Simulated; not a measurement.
# Ta4Pt4Si4, PBEsol with spin-orbit coupling: a self-consistent calculation at fixed positions

Program: an electronic-structure code (development build), plane waves with its own PAW datasets. The cell is a known structure type with other elements put in, then strained and with its atoms displaced. It was generated, and needn't be a real material.

## Input

Lengths are in Å, energies in eV and positions fractional. Keys for the starting density, mixing and convergence are left out.

```yaml
crystal:
  lattice:
    - [6.478016, 0.115064, -0.163476]
    - [0.068507, 3.754072, 0.014168]
    - [-0.187573, 0.027305, 7.663111]
  atoms:
    - { symbol: Ta, position: [0.024627, 0.260866, 0.207415] }
    - { symbol: Ta, position: [0.47576, 0.778371, 0.68067] }
    - { symbol: Ta, position: [0.536943, 0.215486, 0.323001] }
    - { symbol: Ta, position: [0.958847, 0.770288, 0.849859] }
    - { symbol: Pt, position: [0.146606, 0.277613, 0.55393] }
    - { symbol: Pt, position: [0.317636, 0.688412, 0.036217] }
    - { symbol: Pt, position: [0.642581, 0.284508, 0.935323] }
    - { symbol: Pt, position: [0.871572, 0.776249, 0.463455] }
    - { symbol: Si, position: [0.744126, 0.212834, 0.625953] }
    - { symbol: Si, position: [0.736121, 0.736161, 0.132687] }
    - { symbol: Si, position: [0.242569, 0.258079, 0.883562] }
    - { symbol: Si, position: [0.221492, 0.777231, 0.351741] }
kpoints:
  mp_grid: { grid: [3, 5, 3], shift: [0.0, 0.0, 0.0] }
magnetization:
  noncollinear: true
  spin_orbit: true
scf:
  occupations: { method: fermi_dirac, width: 0.0579 }
hamiltonian:
  pseudopotentials: { kind: paw_fr }
  xc: pbesol
basis:
  ecutwfc: 420
```

## Result

- Free energy: -91477.0576 eV per cell, -7623.0881 eV per atom (its zero depends on the PAW datasets)
- Energy extrapolated to zero smearing: -91477.0220 eV per cell
- Valence electrons: 140
- k-points at the start of the run: 23
- Spin: spinor wavefunctions, with every site's spin moment under 0.01 μB

Electrons near each atom are the smooth valence density's integral over a sphere (radii in Å: Ta 1.40, Pt 1.40, Si 1.40). The spheres may overlap, only waves up to 11 Å⁻¹ are summed, and the values aren't ionic charges.

| Atom | Electrons |
|---|---|
| Ta 1 | 11.35 |
| Ta 2 | 11.12 |
| Ta 3 | 11.10 |
| Ta 4 | 11.21 |
| Pt 5 | 17.27 |
| Pt 6 | 17.52 |
| Pt 7 | 17.31 |
| Pt 8 | 17.43 |
| Si 9 | 4.17 |
| Si 10 | 3.89 |
| Si 11 | 4.48 |
| Si 12 | 4.09 |

Long-wave Fourier components of the smooth valence density, as its integral over the cell times exp(-iG·r), in electrons:

| h k l | d, Å | Re | Im |
|---|---|---|---|
| 0 0 1 | 7.656 | -0.17 | 2.31 |
| 1 0 0 | 6.469 | 4.40 | -1.25 |
| 1 0 -1 | 5.067 | -14.9 | 2.21 |
| 1 0 1 | 4.824 | -17.9 | -5.28 |
| 0 0 2 | 3.828 | 21.8 | 5.22 |
| 0 1 0 | 3.752 | -3.50 | -0.65 |
| 0 1 1 | 3.381 | -16.6 | 2.19 |
| 1 0 -2 | 3.369 | 24.2 | -2.20 |
| 0 1 -1 | 3.358 | 0.14 | 2.26 |
| 1 1 0 | 3.298 | 2.07 | 9.12 |
| 2 0 0 | 3.234 | 7.09 | -2.95 |
| 1 0 2 | 3.225 | -16.0 | -3.49 |
| 1 -1 0 | 3.196 | 0.20 | 2.14 |
| 1 1 -1 | 3.049 | 29.8 | 1.81 |

This state isn't known to be the ground state.
